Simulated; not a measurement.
# Ta6Au2, PBE: a self-consistent calculation at fixed positions

Program: an electronic-structure code (development build), plane waves with its own PAW datasets. The cell is strained, with displaced atoms. It was generated, and needn't be a real material.

## Input

Lengths are in Å, energies in eV and positions fractional. Keys for the starting density, mixing and convergence are left out.

```yaml
crystal:
  lattice:
    - [5.203119, -0.028844, 0.156279]
    - [-0.028844, 5.233389, -0.043133]
    - [0.156279, -0.043133, 5.256281]
  atoms:
    - { symbol: Ta, position: [0.247029, 0.997575, 0.50198] }
    - { symbol: Ta, position: [0.502927, 0.753207, 0.988928] }
    - { symbol: Ta, position: [0.750771, 0.999094, 0.491067] }
    - { symbol: Ta, position: [0.498283, 0.24843, 0.001143] }
    - { symbol: Ta, position: [0.996754, 0.494232, 0.743225] }
    - { symbol: Ta, position: [0.990287, 0.498731, 0.253617] }
    - { symbol: Au, position: [0.997082, 0.995148, 0.997142] }
    - { symbol: Au, position: [0.496285, 0.493061, 0.499363] }
kpoints:
  mp_grid: { grid: [4, 4, 4], shift: [0.5, 0.0, 0.0] }
magnetization:
  spin_polarized: false
scf:
  occupations: { method: methfessel_paxton, width: 0.0152 }
  lower_state_search: "off"
hamiltonian:
  pseudopotentials: { kind: paw }
  xc: pbe
basis:
  ecutwfc: 420
```

## Result

- Free energy: -85892.2922 eV per cell, -10736.5365 eV per atom (its zero depends on the PAW datasets)
- Energy extrapolated to zero smearing: -85892.2921 eV per cell
- Valence electrons: 116
- k-points at the start of the run: 32
- Spin: not polarised

Electrons near each atom are the smooth valence density's integral over a sphere (radii in Å: Ta 1.40, Au 1.40). The spheres may overlap, only waves up to 11 Å⁻¹ are summed, and the values aren't ionic charges.

| Atom | Electrons |
|---|---|
| Ta 1 | 11.31 |
| Ta 2 | 11.29 |
| Ta 3 | 11.32 |
| Ta 4 | 11.29 |
| Ta 5 | 11.30 |
| Ta 6 | 11.29 |
| Au 7 | 18.12 |
| Au 8 | 18.12 |

Long-wave Fourier components of the smooth valence density, as its integral over the cell times exp(-iG·r), in electrons:

| h k l | d, Å | Re | Im |
|---|---|---|---|
| 0 0 1 | 5.249 | -0.69 | 0.41 |
| 0 1 0 | 5.233 | 0.33 | -0.45 |
| 1 0 0 | 5.196 | 0.23 | 0.83 |
| 1 0 1 | 3.808 | 11.2 | 0.42 |
| 0 1 -1 | 3.736 | 12.2 | 0.88 |
| 1 -1 0 | 3.706 | 11.1 | -0.75 |
| 0 1 1 | 3.676 | 11.3 | 0.79 |
| 1 1 0 | 3.668 | 10.7 | 0.56 |
| 1 0 -1 | 3.587 | 9.33 | 0.80 |
| 1 -1 1 | 3.107 | -0.18 | 0.25 |
| 1 1 1 | 3.051 | 0.72 | -0.02 |
| 1 1 -1 | 2.964 | -1.03 | -0.31 |
| 1 -1 -1 | 2.954 | 0.83 | -0.06 |
| 0 0 2 | 2.624 | 31.6 | 1.41 |

This state isn't known to be the ground state.
